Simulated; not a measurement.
# MoO3Ca, PBE +U: a self-consistent calculation at fixed positions

Program: an electronic-structure code (development build), plane waves with its own PAW datasets. The cell is a known structure type with other elements put in, at an estimated volume. It was generated, and needn't be a real material.

## Input

Lengths are in Å, energies in eV and positions fractional. Keys for the starting density, mixing and convergence are left out.

```yaml
crystal:
  lattice:
    - [3.99672053, 0.0, 0.0]
    - [0.0, 3.99672053, 0.0]
    - [0.0, 0.0, 3.99672053]
  atoms:
    - { symbol: Mo, position: [0.0, 0.0, 0.0], spin: 2.0 }
    - { symbol: O, position: [0.5, 0.0, 0.0] }
    - { symbol: O, position: [0.0, 0.5, 0.0] }
    - { symbol: O, position: [0.0, 0.0, 0.5] }
    - { symbol: Ca, position: [0.5, 0.5, 0.5] }
kpoints:
  mp_grid: { grid: [5, 5, 5], shift: [0.0, 0.0, 0.0] }
magnetization:
  spin_polarized: true
scf:
  occupations: { method: gaussian, width: 0.0103 }
hamiltonian:
  pseudopotentials: { kind: paw }
  xc: pbe
  hubbard:
    projectors: all-electron-ortho-atomic
    sites: [{ species: Mo, l: d, u_eff: 1.34 }]
basis:
  ecutwfc: 420
```

## Result

- Free energy: -8477.6774 eV per cell, -1695.5355 eV per atom (its zero depends on the PAW datasets)
- Energy extrapolated to zero smearing: -8477.6772 eV per cell
- Valence electrons: 42
- k-points at the start of the run: 10
- Spin: collinear
- Total spin moment of the cell: about 0.2 μB

Electrons near each atom are the smooth valence density's integral over a sphere (radii in Å: Mo 1.40, O 0.95, Ca 1.40). The spheres may overlap, only waves up to 11 Å⁻¹ are summed, and the values aren't ionic charges. The spin moments are the program's own, from other spheres that don't overlap.

| Atom | Electrons | Spin moment, μB |
|---|---|---|
| Mo 1 | 13.33 | 0.09 |
| O 2 | 5.73 | 0.00 |
| O 3 | 5.73 | 0.00 |
| O 4 | 5.73 | 0.00 |
| Ca 5 | 8.29 | 0.00 |

Eigenvalues of the Hubbard occupation matrices (spin up; spin down):

- Mo 1 4d: 0.34 0.34 0.56 0.56 0.56; 0.34 0.34 0.51 0.51 0.51

Long-wave Fourier components of the smooth valence density, as the integral over the cell of the density times exp(-iG·r), in electrons:

| h k l | d, Å | Re | Im |
|---|---|---|---|
| 0 0 1 | 3.997 | 7.99 | 0.00 |
| 0 1 0 | 3.997 | 7.99 | 0.00 |
| 1 0 0 | 3.997 | 7.99 | 0.00 |
| 0 1 1 | 2.826 | 8.11 | 0.00 |
| 0 1 -1 | 2.826 | 8.11 | 0.00 |
| 1 0 1 | 2.826 | 8.11 | 0.00 |
| 1 0 -1 | 2.826 | 8.11 | 0.00 |
| 1 1 0 | 2.826 | 8.11 | 0.00 |
| 1 -1 0 | 2.826 | 8.11 | 0.00 |
| 1 1 1 | 2.308 | -9.61 | 0.00 |
| 1 1 -1 | 2.308 | -9.61 | 0.00 |
| 1 -1 1 | 2.308 | -9.61 | 0.00 |
| 1 -1 -1 | 2.308 | -9.61 | 0.00 |
| 0 0 2 | 1.998 | 16.9 | 0.00 |

This state isn't known to be the ground state.
